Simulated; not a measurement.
# O8As2Ni2, PBE +U: a self-consistent calculation at fixed positions

Program: an electronic-structure code (development build), plane waves with its own PAW datasets. The cell is a slab in vacuum. It was generated, and needn't be a real material.

## Input

Lengths are in Å, energies in eV and positions fractional. Keys for the starting density, mixing and convergence are left out.

```yaml
crystal:
  lattice:
    - [9.615571, 0.0, 0.0]
    - [0.119772, 4.735439, 0.0]
    - [0.0, 0.0, 18.76531208]
  atoms:
    - { symbol: O, position: [0.229126, 0.211555, 0.45503242] }
    - { symbol: O, position: [0.987758, 0.760996, 0.45857525] }
    - { symbol: As, position: [0.362922, 0.479785, 0.45589368] }
    - { symbol: As, position: [0.85608, 0.518762, 0.45833901] }
    - { symbol: O, position: [0.265983, 0.708127, 0.5325685] }
    - { symbol: O, position: [0.956975, 0.276288, 0.53194847] }
    - { symbol: O, position: [0.462698, 0.259027, 0.54348795] }
    - { symbol: O, position: [0.762783, 0.718264, 0.54377144] }
    - { symbol: O, position: [0.536376, 0.752841, 0.45788642] }
    - { symbol: O, position: [0.70337, 0.229688, 0.45296342] }
    - { symbol: Ni, position: [0.618557, 0.001681, 0.54703658] }
    - { symbol: Ni, position: [0.121176, 0.002749, 0.52973358] }
kpoints:
  mp_grid: { grid: [2, 4, 1], shift: [0.5, 0.0, 0.0] }
magnetization:
  spin_polarized: true
scf:
  occupations: { method: fermi_dirac }
hamiltonian:
  pseudopotentials: { kind: paw }
  xc: pbe
  hubbard:
    projectors: all-electron-ortho-atomic
    sites: [{ species: Ni, l: d, u_eff: 6.27 }]
efield:
  axis: 3
  dipole_correction: true
basis:
  ecutwfc: 420
```

## Result

- Free energy: -25907.3593 eV per cell, -2158.9466 eV per atom (its zero depends on the PAW datasets)
- Energy extrapolated to zero smearing: -25907.2106 eV per cell
- Valence electrons: 114
- k-points at the start of the run: 4
- Spin: collinear
- Total spin moment of the cell: about -1.3 μB

Electrons near each atom are the smooth valence density's integral over a sphere (radii in Å: O 0.95, As 1.40, Ni 1.38). The spheres may overlap, only waves up to 11 Å⁻¹ are summed, and the values aren't ionic charges. The spin moments are the program's own, from other spheres that don't overlap.

| Atom | Electrons | Spin moment, μB |
|---|---|---|
| O 1 | 5.55 | -0.29 |
| O 2 | 5.59 | -0.23 |
| As 3 | 14.10 | -0.03 |
| As 4 | 14.50 | -0.02 |
| O 5 | 5.46 | -0.45 |
| O 6 | 5.42 | -0.55 |
| O 7 | 5.41 | -0.58 |
| O 8 | 5.46 | -0.49 |
| O 9 | 5.30 | -0.91 |
| O 10 | 5.35 | -0.64 |
| Ni 11 | 17.31 | 1.54 |
| Ni 12 | 17.22 | 1.58 |

Long-wave Fourier components of the smooth valence density, as its integral over the cell times exp(-iG·r), in electrons:

| h k l | d, Å | Re | Im |
|---|---|---|---|
| 0 0 1 | 18.765 | -109 | -0.28 |
| 1 0 0 | 9.613 | -1.59 | 1.93 |
| 0 0 2 | 9.383 | 95.3 | 0.18 |
| 1 0 1 | 8.555 | -0.05 | -2.74 |
| 1 0 -1 | 8.555 | 2.17 | -0.26 |
| 1 0 2 | 6.714 | 2.35 | 2.50 |
| 1 0 -2 | 6.714 | -1.51 | -1.93 |
| 0 0 3 | 6.255 | -74.8 | 0.50 |
| 1 0 3 | 5.243 | -4.79 | -1.23 |
| 1 0 -3 | 5.243 | -0.30 | 4.18 |
| 2 0 0 | 4.806 | -3.47 | -5.86 |
| 0 1 0 | 4.735 | 5.66 | -0.57 |
| 0 0 4 | 4.691 | 50.7 | -1.77 |
| 2 0 1 | 4.656 | 13.3 | 7.33 |

This state isn't known to be the ground state.
